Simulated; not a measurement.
# Nb2AgBa3O9, PBE: a self-consistent calculation at fixed positions

Program: an electronic-structure code (development build), plane waves with its own PAW datasets. The cell is a known structure type with other elements put in, at an estimated volume. It was generated, and needn't be a real material.

## Input

Lengths are in Å, energies in eV and positions fractional. Keys for the starting density, mixing and convergence are left out.

```yaml
crystal:
  lattice:
    - [2.913807, 5.046848, 0.0]
    - [-2.913797, 5.046848, 0.0]
    - [0.0, 0.0, 7.162254]
  atoms:
    - { symbol: Nb, position: [0.3333, 0.3334, 0.174] }
    - { symbol: Nb, position: [0.6667, 0.6666, 0.826] }
    - { symbol: Ag, position: [0.0, 0.0, 0.5] }
    - { symbol: Ba, position: [0.0, 0.0, 0.0] }
    - { symbol: Ba, position: [0.3333, 0.3334, 0.6659] }
    - { symbol: Ba, position: [0.6667, 0.6666, 0.3341] }
    - { symbol: O, position: [0.5, 0.5, 0.0] }
    - { symbol: O, position: [0.0, 0.5, 0.0] }
    - { symbol: O, position: [0.5, 0.0, 0.0] }
    - { symbol: O, position: [0.1732, 0.1732, 0.3216] }
    - { symbol: O, position: [0.6536, 0.1732, 0.3216] }
    - { symbol: O, position: [0.1732, 0.6536, 0.3216] }
    - { symbol: O, position: [0.3464, 0.8268, 0.6784] }
    - { symbol: O, position: [0.8268, 0.8268, 0.6784] }
    - { symbol: O, position: [0.8268, 0.3464, 0.6784] }
kpoints:
  mp_grid: { grid: [4, 4, 3], shift: [0.0, 0.0, 0.0] }
magnetization:
  spin_polarized: false
scf:
  occupations: { method: fermi_dirac }
  lower_state_search: "off"
hamiltonian:
  pseudopotentials: { kind: paw }
  xc: pbe
basis:
  ecutwfc: 420
```

## Result

- Free energy: -39665.5899 eV per cell, -2644.3727 eV per atom (its zero depends on the PAW datasets)
- Energy extrapolated to zero smearing: -39665.5022 eV per cell
- Valence electrons: 129
- k-points at the start of the run: 17
- Spin: not polarised

Electrons near each atom are the smooth valence density's integral over a sphere (radii in Å: Nb 1.40, Ag 1.40, Ba 1.40, O 0.95). The spheres may overlap, only waves up to 11 Å⁻¹ are summed, and the values aren't ionic charges.

| Atom | Electrons |
|---|---|
| Nb 1 | 12.05 |
| Nb 2 | 12.05 |
| Ag 3 | 18.28 |
| Ba 4 | 7.39 |
| Ba 5 | 7.38 |
| Ba 6 | 7.38 |
| O 7 | 5.71 |
| O 8 | 5.71 |
| O 9 | 5.71 |
| O 10 | 5.71 |
| O 11 | 5.71 |
| O 12 | 5.71 |
| O 13 | 5.71 |
| O 14 | 5.71 |
| O 15 | 5.71 |

Long-wave Fourier components of the smooth valence density, as its integral over the cell times exp(-iG·r), in electrons:

| h k l | d, Å | Re | Im |
|---|---|---|---|
| 0 0 1 | 7.162 | -4.94 | 0.00 |
| 1 0 0 | 5.047 | 4.77 | 0.00 |
| 1 1 0 | 5.047 | 4.77 | 0.00 |
| 0 1 0 | 5.047 | 4.76 | 0.00 |
| 1 0 1 | 4.125 | -32.0 | 0.00 |
| 1 0 -1 | 4.125 | -3.41 | 0.00 |
| 1 1 1 | 4.125 | -3.41 | 0.00 |
| 1 1 -1 | 4.125 | -32.0 | 0.00 |
| 0 1 1 | 4.125 | -32.0 | 0.00 |
| 0 1 -1 | 4.125 | -3.42 | 0.00 |
| 0 0 2 | 3.581 | 1.35 | 0.00 |
| 1 0 2 | 2.921 | 7.16 | 0.00 |
| 1 0 -2 | 2.921 | 21.9 | 0.00 |
| 1 1 2 | 2.921 | 21.9 | 0.00 |

This state isn't known to be the ground state.
